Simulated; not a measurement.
# GaHCaGe, r2SCAN: a self-consistent calculation at fixed positions

Program: an electronic-structure code (development build), plane waves with its own PAW datasets. The cell is a crystal's, with a point defect. It was generated, and needn't be a real material.

## Input

Lengths are in Å, energies in eV and positions fractional. Keys for the starting density, mixing and convergence are left out.

```yaml
crystal:
  lattice:
    - [2.089483, 3.547734, -0.116869]
    - [-2.178259, 3.598989, -0.053885]
    - [-0.072826, -0.113989, 4.68276]
  atoms:
    - { symbol: Ga, position: [0.660065, 0.654646, 0.560745] }
    - { symbol: H, position: [0.671748, 0.661502, 0.921837] }
    - { symbol: Ca, position: [0.334531, 0.346678, 0.413737] }
    - { symbol: Ge, position: [0.999554, 0.001602, 0.017478] }
kpoints:
  mp_grid: { grid: [5, 5, 4], shift: [0.5, 0.0, 0.0] }
magnetization:
  spin_polarized: false
scf:
  occupations: { method: fermi_dirac }
  lower_state_search: "off"
hamiltonian:
  pseudopotentials: { kind: paw }
  xc: r2scan
basis:
  ecutwfc: 500
```

## Result

- Free energy: -9928.1076 eV per cell, -2482.0269 eV per atom (its zero depends on the PAW datasets)
- Energy extrapolated to zero smearing: -9928.0960 eV per cell
- Valence electrons: 38
- k-points at the start of the run: 51
- Spin: not polarised

Electrons near each atom are the smooth valence density's integral over a sphere (radii in Å: Ga 1.40, H 0.66, Ca 1.40, Ge 1.40). The spheres may overlap, only waves up to 11 Å⁻¹ are summed, and the values aren't ionic charges.

| Atom | Electrons |
|---|---|
| Ga 1 | 12.28 |
| H 2 | 0.59 |
| Ca 3 | 8.77 |
| Ge 4 | 12.64 |

Long-wave Fourier components of the smooth valence density, as the integral over the cell of the density times exp(-iG·r), in electrons:

| h k l | d, Å | Re | Im |
|---|---|---|---|
| 0 0 1 | 4.677 | -4.24 | -0.70 |
| 0 1 0 | 3.703 | 0.94 | 3.53 |
| 1 0 0 | 3.621 | 1.70 | 3.61 |
| 1 1 0 | 3.569 | 3.64 | -4.12 |
| 1 0 -1 | 2.937 | 21.6 | -0.92 |
| 1 1 -1 | 2.907 | 8.49 | 4.13 |
| 0 1 1 | 2.906 | 11.1 | -4.07 |
| 0 1 -1 | 2.901 | 21.7 | -1.15 |
| 1 0 1 | 2.795 | 10.2 | -3.94 |
| 1 1 1 | 2.773 | 19.5 | 1.53 |
| 0 0 2 | 2.338 | 16.0 | -2.67 |
| 1 -1 0 | 2.133 | 19.3 | 0.12 |
| 1 2 0 | 2.101 | 18.8 | 0.61 |
| 2 1 0 | 2.056 | 18.5 | 0.72 |

This state isn't known to be the ground state.
